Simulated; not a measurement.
# PrO3H3, PBE: a self-consistent calculation at fixed positions

Program: an electronic-structure code (development build), plane waves with its own PAW datasets. The system is an isolated atom, molecule or cluster in a periodic box.

## Input

Lengths are in Å, energies in eV and positions fractional. Keys for the starting density, mixing and convergence are left out.

```yaml
crystal:
  lattice:
    - [10.834127, 0.0, 0.0]
    - [0.0, 12.427917, 0.0]
    - [0.0, 0.0, 12.176344]
  atoms:
    - { symbol: Pr, position: [0.389515657, 0.5160454, 0.569523661] }
    - { symbol: O, position: [0.518474271, 0.660390604, 0.65342123] }
    - { symbol: H, position: [0.610484343, 0.660436877, 0.622232614] }
    - { symbol: O, position: [0.48909018, 0.34587437, 0.621423313] }
    - { symbol: H, position: [0.574276847, 0.339563123, 0.591960345] }
    - { symbol: O, position: [0.401541927, 0.524774599, 0.376826778] }
    - { symbol: H, position: [0.485164578, 0.529853026, 0.34657877] }
kpoints:
  mp_grid: { grid: [1, 1, 1], shift: [0.0, 0.0, 0.0] }
magnetization:
  spin_polarized: false
scf:
  occupations: { method: gaussian, width: 0.0929 }
  lower_state_search: "off"
hamiltonian:
  pseudopotentials: { kind: paw }
  xc: pbe
basis:
  ecutwfc: 420
```

## Result

- Free energy: -8684.1362 eV per cell, -1240.5909 eV per atom (its zero depends on the PAW datasets)
- Energy extrapolated to zero smearing: -8684.0640 eV per cell
- Valence electrons: 34
- k-points at the start of the run: 1
- Spin: not polarised

Electrons near each atom are the smooth valence density's integral over a sphere (radii in Å: Pr 1.40, O 0.95, H 0.66). The spheres may overlap, only waves up to 11 Å⁻¹ are summed, and the values aren't ionic charges.

| Atom | Electrons |
|---|---|
| Pr 1 | 10.31 |
| O 2 | 5.63 |
| H 3 | 0.84 |
| O 4 | 5.70 |
| H 5 | 0.99 |
| O 6 | 5.74 |
| H 7 | 1.02 |

Long-wave Fourier components of the smooth valence density, as its integral over the cell times exp(-iG·r), in electrons:

| h k l | d, Å | Re | Im |
|---|---|---|---|
| 0 1 0 | 12.428 | -26.2 | 2.41 |
| 0 0 1 | 12.176 | -24.7 | 10.3 |
| 1 0 0 | 10.834 | -28.7 | -9.73 |
| 0 1 1 | 8.698 | 19.1 | -6.22 |
| 0 1 -1 | 8.698 | 20.1 | 4.30 |
| 1 1 0 | 8.167 | 21.6 | 7.98 |
| 1 -1 0 | 8.167 | 21.3 | 11.6 |
| 1 0 1 | 8.094 | 19.9 | -1.49 |
| 1 0 -1 | 8.094 | 21.2 | 17.6 |
| 1 1 1 | 6.782 | -15.4 | -3.69 |
| 1 1 -1 | 6.782 | -16.9 | -11.2 |
| 1 -1 1 | 6.782 | -15.6 | -2.76 |
| 1 -1 -1 | 6.782 | -15.3 | -14.2 |
| 0 2 0 | 6.214 | 10.6 | -3.84 |

This state isn't known to be the ground state.
